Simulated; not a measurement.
# Cl2As2Hg, PBE: a self-consistent calculation at fixed positions

Program: an electronic-structure code (development build), plane waves with its own PAW datasets. The cell is a known structure type with other elements put in, then strained and with its atoms displaced. It was generated, and needn't be a real material.

## Input

Lengths are in Å, energies in eV and positions fractional. Keys for the starting density, mixing and convergence are left out.

```yaml
crystal:
  lattice:
    - [4.637759, -0.003586, 0.066797]
    - [-2.321986, 3.908985, 0.036169]
    - [0.107097, 0.128794, 7.239151]
  atoms:
    - { symbol: Cl, position: [0.328315, 0.659747, 0.360752] }
    - { symbol: Cl, position: [0.722512, 0.376223, 0.624056] }
    - { symbol: As, position: [0.356928, 0.669364, 0.745887] }
    - { symbol: As, position: [0.685288, 0.3005, 0.22935] }
    - { symbol: Hg, position: [0.036365, 0.007253, 0.005081] }
kpoints:
  mp_grid: { grid: [5, 5, 3], shift: [0.5, 0.5, 0.5] }
magnetization:
  spin_polarized: false
scf:
  occupations: { method: fermi_dirac }
  lower_state_search: "off"
hamiltonian:
  pseudopotentials: { kind: paw }
  xc: pbe
basis:
  ecutwfc: 420
```

## Result

- Free energy: -25682.7609 eV per cell, -5136.5522 eV per atom (its zero depends on the PAW datasets)
- Energy extrapolated to zero smearing: -25682.6895 eV per cell
- Valence electrons: 64
- k-points at the start of the run: 38
- Spin: not polarised

Electrons near each atom are the smooth valence density's integral over a sphere (radii in Å: Cl 1.28, As 1.40, Hg 1.40). The spheres may overlap, only waves up to 11 Å⁻¹ are summed, and the values aren't ionic charges.

| Atom | Electrons |
|---|---|
| Cl 1 | 6.11 |
| Cl 2 | 6.10 |
| As 3 | 13.47 |
| As 4 | 13.51 |
| Hg 5 | 18.45 |

Long-wave Fourier components of the smooth valence density, as its integral over the cell times exp(-iG·r), in electrons:

| h k l | d, Å | Re | Im |
|---|---|---|---|
| 0 0 1 | 7.233 | 11.3 | -0.88 |
| 1 -1 0 | 3.991 | -3.25 | 0.52 |
| 1 0 0 | 3.983 | -0.13 | -1.35 |
| 0 1 0 | 3.905 | -0.03 | -0.93 |
| 0 0 2 | 3.617 | -8.09 | -4.37 |
| 1 0 1 | 3.554 | 27.8 | -4.19 |
| 1 -1 1 | 3.505 | 3.80 | -0.24 |
| 0 1 1 | 3.489 | 2.23 | -5.12 |
| 1 -1 -1 | 3.484 | 27.7 | -6.92 |
| 1 0 -1 | 3.427 | 2.29 | -0.28 |
| 0 1 -1 | 3.386 | 31.5 | 0.28 |
| 1 0 2 | 2.737 | 28.1 | -3.44 |
| 0 1 2 | 2.702 | 12.5 | 0.27 |
| 1 -1 2 | 2.689 | 15.4 | -3.68 |

This state isn't known to be the ground state.
